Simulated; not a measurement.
# PtCl4K2, a composed functional: a self-consistent calculation at fixed positions

Program: an electronic-structure code (development build), plane waves with its own PAW datasets. The cell is strained, with displaced atoms. It was generated, and needn't be a real material.

## Input

Lengths are in Å, energies in eV and positions fractional. Keys for the starting density, mixing and convergence are left out.

```yaml
crystal:
  lattice:
    - [7.026045, 0.108559, -0.051267]
    - [0.108559, 7.280892, 0.108456]
    - [-0.030149, 0.06378, 4.321791]
  atoms:
    - { symbol: Pt, position: [0.48361, 0.499334, 0.491604] }
    - { symbol: Cl, position: [0.734465, 0.256532, 0.507636] }
    - { symbol: Cl, position: [0.735063, 0.741736, 0.502466] }
    - { symbol: Cl, position: [0.264919, 0.735565, 0.485064] }
    - { symbol: Cl, position: [0.270426, 0.267042, 0.511536] }
    - { symbol: K, position: [0.001005, 0.495116, 0.992251] }
    - { symbol: K, position: [0.505232, 0.001036, 0.991126] }
kpoints:
  mp_grid: { grid: [3, 3, 4], shift: [0.5, 0.0, 0.0] }
magnetization:
  spin_polarized: false
scf:
  occupations: { method: gaussian, width: 0.0522 }
  lower_state_search: "off"
hamiltonian:
  pseudopotentials: { kind: paw }
  xc: { exchange: r2scan, correlation: pbe }
basis:
  ecutwfc: 500
```

## Result

- Free energy: -19965.3130 eV per cell, -2852.1876 eV per atom (its zero depends on the PAW datasets)
- Energy extrapolated to zero smearing: -19965.3130 eV per cell
- Valence electrons: 64
- k-points at the start of the run: 19
- Spin: not polarised

Electrons near each atom are the smooth valence density's integral over a sphere (radii in Å: Pt 1.40, Cl 1.28, K 1.40). The spheres may overlap, only waves up to 11 Å⁻¹ are summed, and the values aren't ionic charges.

| Atom | Electrons |
|---|---|
| Pt 1 | 16.92 |
| Cl 2 | 6.24 |
| Cl 3 | 6.22 |
| Cl 4 | 6.32 |
| Cl 5 | 6.31 |
| K 6 | 7.80 |
| K 7 | 7.81 |

Long-wave Fourier components of the smooth valence density, as its integral over the cell times exp(-iG·r), in electrons:

| h k l | d, Å | Re | Im |
|---|---|---|---|
| 0 1 0 | 7.276 | -18.2 | -0.34 |
| 1 0 0 | 7.023 | -18.7 | -1.37 |
| 1 1 0 | 5.132 | 0.98 | 2.52 |
| 1 -1 0 | 4.977 | 0.92 | 2.27 |
| 0 0 1 | 4.320 | -21.1 | 0.16 |
| 0 1 1 | 3.764 | 15.0 | 0.53 |
| 1 0 -1 | 3.704 | 14.8 | 0.80 |
| 0 1 -1 | 3.667 | 12.9 | -0.86 |
| 1 0 1 | 3.655 | 13.8 | 1.95 |
| 0 2 0 | 3.638 | 6.75 | 0.44 |
| 2 0 0 | 3.511 | 6.73 | 2.35 |
| 1 1 1 | 3.322 | -22.6 | -3.47 |
| 1 -1 -1 | 3.314 | -22.7 | -0.42 |
| 1 1 -1 | 3.288 | -22.4 | -0.03 |

This state isn't known to be the ground state.
